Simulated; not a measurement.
# BaYb2NiO5, PBEsol: a self-consistent calculation at fixed positions

Program: an electronic-structure code (development build), plane waves with its own PAW datasets. The cell matches entry 1006060 of the Crystallography Open Database, at 1.047 times its volume per atom.

## Input

Lengths are in Å, energies in eV and positions fractional. Keys for the starting density, mixing and convergence are left out.

```yaml
crystal:
  lattice:
    - [0.0, 5.794176, 0.0]
    - [3.802237, 0.0, 0.0]
    - [1.901118, 2.897088, -5.604634]
  atoms:
    - { symbol: Ba, position: [0.5, 0.5, 0.0] }
    - { symbol: Yb, position: [0.20323, 0.70323, 0.59354] }
    - { symbol: Yb, position: [0.79677, 0.29677, 0.40646] }
    - { symbol: Ni, position: [0.0, 0.0, 0.0] }
    - { symbol: O, position: [0.3897, 0.1504, 0.6992] }
    - { symbol: O, position: [0.9111, 0.1504, 0.6992] }
    - { symbol: O, position: [0.6103, 0.8496, 0.3008] }
    - { symbol: O, position: [0.0889, 0.8496, 0.3008] }
    - { symbol: O, position: [0.0, 0.5, 0.0] }
kpoints:
  mp_grid: { grid: [4, 5, 3], shift: [0.0, 0.0, 0.5] }
magnetization:
  spin_polarized: false
scf:
  occupations: { method: fermi_dirac }
  lower_state_search: "off"
hamiltonian:
  pseudopotentials: { kind: paw }
  xc: pbesol
basis:
  ecutwfc: 420
```

## Result

- Free energy: -41834.2298 eV per cell, -4648.2478 eV per atom (its zero depends on the PAW datasets)
- Energy extrapolated to zero smearing: -41833.9723 eV per cell
- Valence electrons: 106
- k-points at the start of the run: 31
- Spin: not polarised

Electrons near each atom are the smooth valence density's integral over a sphere (radii in Å: Ba 1.40, Yb 1.40, Ni 1.38, O 0.95). The spheres may overlap, only waves up to 11 Å⁻¹ are summed, and the values aren't ionic charges.

| Atom | Electrons |
|---|---|
| Ba 1 | 7.36 |
| Yb 2 | 22.18 |
| Yb 3 | 22.18 |
| Ni 4 | 17.96 |
| O 5 | 5.61 |
| O 6 | 5.61 |
| O 7 | 5.61 |
| O 8 | 5.61 |
| O 9 | 5.72 |

Long-wave Fourier components of the smooth valence density, as its integral over the cell times exp(-iG·r), in electrons:

| h k l | d, Å | Re | Im |
|---|---|---|---|
| 0 0 1 | 5.605 | -13.0 | 0.00 |
| 1 0 0 | 5.147 | 27.7 | 0.00 |
| 1 0 1 | 5.147 | 27.7 | 0.00 |
| 0 1 0 | 3.601 | 6.26 | 0.00 |
| 0 1 1 | 3.601 | 6.26 | 0.00 |
| 1 1 1 | 3.179 | -19.8 | 0.00 |
| 1 -1 0 | 3.179 | -19.8 | 0.00 |
| 1 0 2 | 3.140 | -12.6 | 0.00 |
| 1 0 -1 | 3.140 | -12.6 | 0.00 |
| 2 0 1 | 2.897 | 35.4 | 0.00 |
| 0 0 2 | 2.802 | 18.6 | 0.00 |
| 1 1 0 | 2.765 | 37.2 | 0.00 |
| 1 1 2 | 2.765 | 37.2 | 0.00 |
| 1 -1 1 | 2.765 | 37.2 | 0.00 |

This state isn't known to be the ground state.
